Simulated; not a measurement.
# Te6Ga6, a composed functional: a self-consistent calculation at fixed positions

Program: an electronic-structure code (development build), plane waves with its own PAW datasets. The cell is disordered. It was generated, and needn't be a real material.

## Input

Lengths are in Å, energies in eV and positions fractional. Keys for the starting density, mixing and convergence are left out.

```yaml
crystal:
  lattice:
    - [7.636802, -1.381658, -1.33613]
    - [-0.472329, 6.493349, -0.909153]
    - [0.674521, -0.117862, 8.070041]
  atoms:
    - { symbol: Te, position: [0.693608, 0.764834, 0.037726] }
    - { symbol: Te, position: [0.395778, 0.296898, 0.960174] }
    - { symbol: Te, position: [0.627883, 0.026275, 0.726836] }
    - { symbol: Te, position: [0.456272, 0.575013, 0.455972] }
    - { symbol: Ga, position: [0.199849, 0.632685, 0.144956] }
    - { symbol: Ga, position: [0.947495, 0.195264, 0.533217] }
    - { symbol: Ga, position: [0.820145, 0.337723, 0.068499] }
    - { symbol: Ga, position: [0.978144, 0.603274, 0.799882] }
    - { symbol: Te, position: [0.555191, 0.112509, 0.312354] }
    - { symbol: Te, position: [0.095547, 0.078152, 0.185826] }
    - { symbol: Ga, position: [0.225577, 0.927918, 0.572766] }
    - { symbol: Ga, position: [0.868919, 0.621939, 0.42205] }
kpoints:
  mp_grid: { grid: [3, 3, 3], shift: [0.5, 0.5, 0.5] }
magnetization:
  spin_polarized: false
scf:
  occupations: { method: fermi_dirac }
  lower_state_search: "off"
hamiltonian:
  pseudopotentials: { kind: paw }
  xc:
    exchange: { pbe: { weight: 1.0, kappa: 1.014, mu: 0.1248 } }
    correlation: lda
basis:
  ecutwfc: 420
```

## Result

- Free energy: -64359.4084 eV per cell, -5363.2840 eV per atom (its zero depends on the PAW datasets)
- Energy extrapolated to zero smearing: -64359.2842 eV per cell
- Valence electrons: 174
- k-points at the start of the run: 14
- Spin: not polarised

Electrons near each atom are the smooth valence density's integral over a sphere (radii in Å: Te 1.40, Ga 1.40). The spheres may overlap, only waves up to 11 Å⁻¹ are summed, and the values aren't ionic charges.

| Atom | Electrons |
|---|---|
| Te 1 | 13.93 |
| Te 2 | 13.94 |
| Te 3 | 13.96 |
| Te 4 | 13.96 |
| Ga 5 | 11.59 |
| Ga 6 | 11.62 |
| Ga 7 | 11.64 |
| Ga 8 | 11.57 |
| Te 9 | 13.94 |
| Te 10 | 13.98 |
| Ga 11 | 11.56 |
| Ga 12 | 11.59 |

Long-wave Fourier components of the smooth valence density, as the integral over the cell of the density times exp(-iG·r), in electrons:

| h k l | d, Å | Re | Im |
|---|---|---|---|
| 0 0 1 | 7.934 | 1.08 | -17.3 |
| 1 0 0 | 7.623 | -0.01 | 9.93 |
| 0 1 0 | 6.306 | 4.07 | -3.11 |
| 1 0 -1 | 5.876 | 5.31 | 4.63 |
| 1 -1 0 | 5.547 | -9.76 | -6.56 |
| 0 1 -1 | 5.443 | -6.95 | -10.4 |
| 1 0 1 | 5.183 | -6.52 | 3.46 |
| 1 -1 1 | 4.702 | 7.27 | -12.1 |
| 0 1 1 | 4.550 | -14.0 | -2.40 |
| 1 -1 -1 | 4.405 | 6.45 | 6.98 |
| 1 1 0 | 4.376 | -7.37 | 3.48 |
| 1 1 -1 | 4.200 | -7.89 | 30.0 |
| 0 0 2 | 3.967 | 20.2 | -12.7 |
| 2 0 0 | 3.811 | 9.05 | -1.60 |

This state isn't known to be the ground state.
